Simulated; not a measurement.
# Ga2Y, r2SCAN: a self-consistent calculation at fixed positions

Program: an electronic-structure code (development build), plane waves with its own PAW datasets. The cell is strained, with displaced atoms. It was generated, and needn't be a real material.

## Input

Lengths are in Å, energies in eV and positions fractional. Keys for the starting density, mixing and convergence are left out.

```yaml
crystal:
  lattice:
    - [4.281214, -0.000622, -0.016245]
    - [-2.141146, 3.645476, 0.004049]
    - [-0.015837, -0.004586, 4.158718]
  atoms:
    - { symbol: Ga, position: [0.327859, 0.68163, 0.439114] }
    - { symbol: Ga, position: [0.670718, 0.321377, 0.470184] }
    - { symbol: "Y", position: [0.990838, 0.992145, 0.979134] }
kpoints:
  mp_grid: { grid: [5, 5, 4], shift: [0.0, 0.0, 0.0] }
magnetization:
  spin_polarized: false
scf:
  occupations: { method: tetrahedron }
  lower_state_search: "off"
hamiltonian:
  pseudopotentials: { kind: paw }
  xc: r2scan
basis:
  ecutwfc: 500
```

## Result

- Free energy: -11442.4276 eV per cell, -3814.1425 eV per atom (its zero depends on the PAW datasets)
- Valence electrons: 37
- k-points at the start of the run: 51
- Spin: not polarised

Electrons near each atom are the smooth valence density's integral over a sphere (radii in Å: Ga 1.40, Y 1.40). The spheres may overlap, only waves up to 11 Å⁻¹ are summed, and the values aren't ionic charges.

| Atom | Electrons |
|---|---|
| Ga 1 | 12.34 |
| Ga 2 | 12.33 |
| Y 3 | 8.75 |

Long-wave Fourier components of the smooth valence density, as the integral over the cell of the density times exp(-iG·r), in electrons:

| h k l | d, Å | Re | Im |
|---|---|---|---|
| 0 0 1 | 4.159 | -13.1 | -5.01 |
| 1 -1 0 | 3.692 | -5.69 | -0.12 |
| 1 0 0 | 3.691 | -3.23 | 0.33 |
| 0 1 0 | 3.645 | -2.27 | 0.40 |
| 1 0 -1 | 2.771 | 14.0 | -3.04 |
| 1 -1 -1 | 2.768 | 13.3 | -2.97 |
| 1 -1 1 | 2.754 | 15.7 | 4.08 |
| 1 0 1 | 2.750 | 11.0 | 2.78 |
| 0 1 -1 | 2.744 | 10.2 | -2.06 |
| 0 1 1 | 2.738 | 13.1 | 3.24 |
| 2 -1 0 | 2.141 | 17.6 | 0.47 |
| 1 -2 0 | 2.114 | 17.2 | 0.20 |
| 1 1 0 | 2.113 | 17.5 | 0.27 |
| 0 0 2 | 2.079 | 14.7 | 8.31 |

This state isn't known to be the ground state.
